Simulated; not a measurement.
# YPt2, PBE: a self-consistent calculation at fixed positions

Program: an electronic-structure code (development build), plane waves with its own PAW datasets. The cell is a known structure type with other elements put in, at an estimated volume. It was generated, and needn't be a real material.

## Input

Lengths are in Å, energies in eV and positions fractional. Keys for the starting density, mixing and convergence are left out.

```yaml
crystal:
  lattice:
    - [0.0, 4.073893, 0.0]
    - [4.073893, 0.0, 0.0]
    - [2.036947, 2.036947, -4.944216]
  atoms:
    - { symbol: "Y", position: [0.0, 0.0, 0.0] }
    - { symbol: Pt, position: [0.75, 0.25, 0.5] }
    - { symbol: Pt, position: [0.25, 0.75, 0.5] }
kpoints:
  mp_grid: { grid: [5, 5, 4], shift: [0.0, 0.0, 0.0] }
magnetization:
  spin_polarized: false
scf:
  occupations: { method: fermi_dirac }
  lower_state_search: "off"
hamiltonian:
  pseudopotentials: { kind: paw }
  xc: pbe
basis:
  ecutwfc: 420
```

## Result

- Free energy: -28896.1655 eV per cell, -9632.0552 eV per atom (its zero depends on the PAW datasets)
- Energy extrapolated to zero smearing: -28896.1112 eV per cell
- Valence electrons: 47
- k-points at the start of the run: 33
- Spin: not polarised

Electrons near each atom are the smooth valence density's integral over a sphere (radii in Å: Y 1.40, Pt 1.40). The spheres may overlap, only waves up to 11 Å⁻¹ are summed, and the values aren't ionic charges.

| Atom | Electrons |
|---|---|
| Y 1 | 8.65 |
| Pt 2 | 16.76 |
| Pt 3 | 16.76 |

Long-wave Fourier components of the smooth valence density, as the integral over the cell of the density times exp(-iG·r), in electrons:

| h k l | d, Å | Re | Im |
|---|---|---|---|
| 0 0 1 | 4.944 | -21.9 | 0.00 |
| 0 1 0 | 3.767 | 6.44 | 0.00 |
| 0 1 1 | 3.767 | 6.44 | 0.00 |
| 1 0 0 | 3.767 | 6.44 | 0.00 |
| 1 0 1 | 3.767 | 6.44 | 0.00 |
| 1 1 1 | 2.881 | -15.7 | 0.00 |
| 1 -1 0 | 2.881 | -15.7 | 0.00 |
| 0 1 2 | 2.562 | 4.22 | 0.00 |
| 0 1 -1 | 2.562 | 4.22 | 0.00 |
| 1 0 2 | 2.562 | 4.22 | 0.00 |
| 1 0 -1 | 2.562 | 4.22 | 0.00 |
| 1 1 0 | 2.489 | 21.8 | 0.00 |
| 1 1 2 | 2.489 | 21.8 | 0.00 |
| 1 -1 1 | 2.489 | 21.8 | 0.00 |

This state isn't known to be the ground state.
